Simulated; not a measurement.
# Mg2Sb2Ba, PBE: a self-consistent calculation at fixed positions

Program: an electronic-structure code (development build), plane waves with its own PAW datasets. The cell matches entry 7221202 of the Crystallography Open Database, at 1.002 times its volume per atom.

## Input

Lengths are in Å, energies in eV and positions fractional. Keys for the starting density, mixing and convergence are left out.

```yaml
crystal:
  lattice:
    - [2.386291, 4.133176, 0.0]
    - [-2.386291, 4.133176, 0.0]
    - [0.0, 0.0, 8.104385]
  atoms:
    - { symbol: Mg, position: [0.3333, 0.3334, 0.6247] }
    - { symbol: Mg, position: [0.6667, 0.6666, 0.3753] }
    - { symbol: Sb, position: [0.3333, 0.3334, 0.268] }
    - { symbol: Sb, position: [0.6667, 0.6666, 0.732] }
    - { symbol: Ba, position: [0.0, 0.0, 0.0] }
kpoints:
  mp_grid: { grid: [4, 4, 3], shift: [0.0, 0.0, 0.0] }
magnetization:
  spin_polarized: false
scf:
  occupations: { method: fermi_dirac }
  lower_state_search: "off"
hamiltonian:
  pseudopotentials: { kind: paw }
  xc: pbe
basis:
  ecutwfc: 420
```

## Result

- Free energy: -22770.0088 eV per cell, -4554.0018 eV per atom (its zero depends on the PAW datasets)
- Energy extrapolated to zero smearing: -22770.0076 eV per cell
- Valence electrons: 60
- k-points at the start of the run: 17
- Spin: not polarised

Electrons near each atom are the smooth valence density's integral over a sphere (radii in Å: Mg 1.40, Sb 1.40, Ba 1.40). The spheres may overlap, only waves up to 11 Å⁻¹ are summed, and the values aren't ionic charges.

| Atom | Electrons |
|---|---|
| Mg 1 | 8.87 |
| Mg 2 | 8.87 |
| Sb 3 | 13.25 |
| Sb 4 | 13.25 |
| Ba 5 | 7.35 |

Long-wave Fourier components of the smooth valence density, as its integral over the cell times exp(-iG·r), in electrons:

| h k l | d, Å | Re | Im |
|---|---|---|---|
| 0 0 1 | 8.104 | -8.00 | 0.00 |
| 0 1 0 | 4.133 | -13.8 | 0.00 |
| 1 1 0 | 4.133 | -13.8 | 0.00 |
| 1 0 0 | 4.133 | -13.8 | 0.00 |
| 0 0 2 | 4.052 | -16.3 | 0.00 |
| 0 1 1 | 3.682 | 2.71 | 0.00 |
| 0 1 -1 | 3.682 | 19.9 | 0.00 |
| 1 1 1 | 3.682 | 19.9 | 0.00 |
| 1 1 -1 | 3.682 | 2.70 | 0.00 |
| 1 0 1 | 3.682 | 2.70 | 0.00 |
| 1 0 -1 | 3.682 | 19.9 | 0.00 |
| 0 1 2 | 2.893 | 2.87 | 0.00 |
| 0 1 -2 | 2.893 | 20.3 | 0.00 |
| 1 1 2 | 2.893 | 20.3 | 0.00 |

This state isn't known to be the ground state.
